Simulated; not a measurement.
# Ir3B4Cu4, a composed functional: a self-consistent calculation at fixed positions

Program: an electronic-structure code (development build), plane waves with its own PAW datasets. The cell is a crystal's, with a point defect. It was generated, and needn't be a real material.

## Input

Lengths are in Å, energies in eV and positions fractional. Keys for the starting density, mixing and convergence are left out.

```yaml
crystal:
  lattice:
    - [0.039699, 4.411572, 3.316641]
    - [0.295741, -4.260469, 3.113213]
    - [4.820363, -0.221687, -2.957176]
  atoms:
    - { symbol: Ir, position: [0.650312, 0.624436, 0.287229] }
    - { symbol: Ir, position: [0.15487, 0.585793, 0.207252] }
    - { symbol: Ir, position: [0.391183, 0.896993, 0.785607] }
    - { symbol: B, position: [0.699218, 0.295044, 0.989484] }
    - { symbol: B, position: [0.354251, 0.749757, 0.037208] }
    - { symbol: B, position: [0.481605, 0.593497, 0.54706] }
    - { symbol: B, position: [0.058282, 0.926273, 0.518844] }
    - { symbol: Cu, position: [0.901287, 0.565364, 0.73621] }
    - { symbol: Cu, position: [0.827926, 0.183594, 0.29315] }
    - { symbol: Cu, position: [0.896986, 0.072071, 0.774807] }
    - { symbol: Cu, position: [0.312797, 0.158841, 0.239292] }
kpoints:
  mp_grid: { grid: [4, 4, 4], shift: [0.0, 0.5, 0.5] }
magnetization:
  spin_polarized: false
scf:
  occupations: { method: fermi_dirac }
  lower_state_search: "off"
hamiltonian:
  pseudopotentials: { kind: paw }
  xc: { exchange: { rpbe: 0.37, rpw86: 0.63 }, correlation: pbe }
basis:
  ecutwfc: 420
```

## Result

- Free energy: -63175.0817 eV per cell, -5743.1892 eV per atom (its zero depends on the PAW datasets)
- Energy extrapolated to zero smearing: -63175.0249 eV per cell
- Valence electrons: 139
- k-points at the start of the run: 32
- Spin: not polarised

Electrons near each atom are the smooth valence density's integral over a sphere (radii in Å: Ir 1.40, B 1.15, Cu 1.40). The spheres may overlap, only waves up to 11 Å⁻¹ are summed, and the values aren't ionic charges.

| Atom | Electrons |
|---|---|
| Ir 1 | 16.45 |
| Ir 2 | 16.50 |
| Ir 3 | 16.64 |
| B 4 | 3.09 |
| B 5 | 3.97 |
| B 6 | 3.13 |
| B 7 | 3.03 |
| Cu 8 | 18.78 |
| Cu 9 | 18.77 |
| Cu 10 | 18.70 |
| Cu 11 | 18.62 |

Long-wave Fourier components of the smooth valence density, as its integral over the cell times exp(-iG·r), in electrons:

| h k l | d, Å | Re | Im |
|---|---|---|---|
| 0 0 1 | 4.961 | 1.40 | -12.3 |
| 1 0 0 | 4.756 | 15.7 | 9.80 |
| 0 1 0 | 4.713 | 4.76 | -3.42 |
| 1 0 -1 | 4.566 | 11.1 | -26.0 |
| 1 -1 0 | 4.326 | -14.0 | 2.78 |
| 0 1 -1 | 4.280 | 23.0 | -12.6 |
| 1 -1 -1 | 3.366 | -9.49 | 12.5 |
| 1 1 -1 | 3.199 | -8.36 | 3.15 |
| 1 -1 1 | 3.164 | -5.20 | -10.0 |
| 0 1 1 | 2.927 | -15.6 | 9.32 |
| 1 0 1 | 2.866 | -13.7 | 6.69 |
| 1 1 0 | 2.828 | 0.57 | -13.8 |
| 1 0 -2 | 2.742 | -1.67 | -7.02 |
| 2 0 -1 | 2.638 | 27.7 | -31.7 |

This state isn't known to be the ground state.
